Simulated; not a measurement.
# Cu4AgN, PBE +U: a self-consistent calculation at fixed positions

Program: an electronic-structure code (development build), plane waves with its own PAW datasets. The cell is a known structure type with other elements put in, at an estimated volume. It was generated, and needn't be a real material.

## Input

Lengths are in Å, energies in eV and positions fractional. Keys for the starting density, mixing and convergence are left out.

```yaml
crystal:
  lattice:
    - [0.0, 3.35594944, 3.35594944]
    - [3.35594944, 0.0, 3.35594944]
    - [3.35594944, 3.35594944, 0.0]
  atoms:
    - { symbol: Cu, position: [0.625, 0.625, 0.625] }
    - { symbol: Cu, position: [0.125, 0.625, 0.625] }
    - { symbol: Cu, position: [0.625, 0.625, 0.125] }
    - { symbol: Cu, position: [0.625, 0.125, 0.625] }
    - { symbol: Ag, position: [0.0, 0.0, 0.0] }
    - { symbol: "N", position: [0.25, 0.25, 0.25] }
kpoints:
  mp_grid: { grid: [5, 5, 5], shift: [0.0, 0.0, 0.0] }
magnetization:
  spin_polarized: true
scf:
  occupations: { method: methfessel_paxton, width: 0.1562 }
hamiltonian:
  pseudopotentials: { kind: paw }
  xc: pbe
  hubbard:
    projectors: all-electron-ortho-atomic
    sites:
      - { species: Cu, l: d, u_eff: 1.97 }
      - { species: "N", l: p, u_eff: 0.0 }
    v: [{ species: [Cu, "N"], l: [d, p], v: 1.26, r_cut: 3.339 }]
basis:
  ecutwfc: 420
```

## Result

- Free energy: -34469.2581 eV per cell, -5744.8764 eV per atom (its zero depends on the PAW datasets)
- Energy extrapolated to zero smearing: -34469.2569 eV per cell
- Valence electrons: 100
- k-points at the start of the run: 10
- Spin: collinear, with every site's spin moment under 0.01 μB

Electrons near each atom are the smooth valence density's integral over a sphere (radii in Å: Cu 1.40, Ag 1.40, N 1.02). The spheres may overlap, only waves up to 11 Å⁻¹ are summed, and the values aren't ionic charges.

| Atom | Electrons |
|---|---|
| Cu 1 | 18.64 |
| Cu 2 | 18.64 |
| Cu 3 | 18.64 |
| Cu 4 | 18.64 |
| Ag 5 | 17.99 |
| N 6 | 4.26 |

Long-wave Fourier components of the smooth valence density, as its integral over the cell times exp(-iG·r), in electrons:

| h k l | d, Å | Re | Im |
|---|---|---|---|
| 0 1 0 | 3.875 | -8.00 | 18.8 |
| 1 0 0 | 3.875 | -8.00 | 18.8 |
| 0 0 1 | 3.875 | -8.00 | 18.8 |
| 1 1 1 | 3.875 | -8.00 | -18.8 |
| 1 1 0 | 3.356 | 9.96 | 0.00 |
| 0 1 1 | 3.356 | 9.96 | 0.00 |
| 1 0 1 | 3.356 | 9.96 | 0.00 |
| 1 -1 0 | 2.373 | 12.8 | 0.00 |
| 0 1 -1 | 2.373 | 12.8 | 0.00 |
| 1 0 -1 | 2.373 | 12.8 | 0.00 |
| 1 2 1 | 2.373 | 12.8 | 0.00 |
| 2 1 1 | 2.373 | 12.8 | 0.00 |
| 1 1 2 | 2.373 | 12.8 | 0.00 |
| 0 2 1 | 2.024 | 24.7 | 18.2 |

This state isn't known to be the ground state.
